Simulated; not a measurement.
# SbPd3Y, r2SCAN: a self-consistent calculation at fixed positions

Program: an electronic-structure code (development build), plane waves with its own PAW datasets. The cell is a known structure type with other elements put in, at an estimated volume. It was generated, and needn't be a real material.

## Input

Lengths are in Å, energies in eV and positions fractional. Keys for the starting density, mixing and convergence are left out.

```yaml
crystal:
  lattice:
    - [4.488618, 0.0, 0.0]
    - [0.0, 4.488618, 0.0]
    - [0.0, 0.0, 4.488618]
  atoms:
    - { symbol: Sb, position: [0.5, 0.5, 0.5] }
    - { symbol: Pd, position: [0.0, 0.5, 0.5] }
    - { symbol: Pd, position: [0.5, 0.0, 0.5] }
    - { symbol: Pd, position: [0.5, 0.5, 0.0] }
    - { symbol: "Y", position: [0.0, 0.0, 0.0] }
kpoints:
  mp_grid: { grid: [4, 4, 4], shift: [0.0, 0.0, 0.0] }
magnetization:
  spin_polarized: false
scf:
  occupations: { method: fermi_dirac }
  lower_state_search: "off"
hamiltonian:
  pseudopotentials: { kind: paw }
  xc: r2scan
basis:
  ecutwfc: 500
```

## Result

- Free energy: -31314.4645 eV per cell, -6262.8929 eV per atom (its zero depends on the PAW datasets)
- Energy extrapolated to zero smearing: -31314.4486 eV per cell
- Valence electrons: 80
- k-points at the start of the run: 10
- Spin: not polarised

Electrons near each atom are the smooth valence density's integral over a sphere (radii in Å: Sb 1.40, Pd 1.40, Y 1.40). The spheres may overlap, only waves up to 11 Å⁻¹ are summed, and the values aren't ionic charges.

| Atom | Electrons |
|---|---|
| Sb 1 | 14.76 |
| Pd 2 | 17.89 |
| Pd 3 | 17.89 |
| Pd 4 | 17.89 |
| Y 5 | 8.64 |

Long-wave Fourier components of the smooth valence density, as its integral over the cell times exp(-iG·r), in electrons:

| h k l | d, Å | Re | Im |
|---|---|---|---|
| 0 0 1 | 4.489 | -18.8 | 0.00 |
| 0 1 0 | 4.489 | -18.8 | 0.00 |
| 1 0 0 | 4.489 | -18.8 | 0.00 |
| 0 1 1 | 3.174 | 2.51 | 0.00 |
| 0 1 -1 | 3.174 | 2.51 | 0.00 |
| 1 0 1 | 3.174 | 2.51 | 0.00 |
| 1 0 -1 | 3.174 | 2.51 | 0.00 |
| 1 1 0 | 3.174 | 2.51 | 0.00 |
| 1 -1 0 | 3.174 | 2.51 | 0.00 |
| 1 1 1 | 2.591 | 27.2 | 0.00 |
| 1 1 -1 | 2.591 | 27.2 | 0.00 |
| 1 -1 1 | 2.591 | 27.2 | 0.00 |
| 1 -1 -1 | 2.591 | 27.2 | 0.00 |
| 0 0 2 | 2.244 | 36.3 | 0.00 |

This state isn't known to be the ground state.
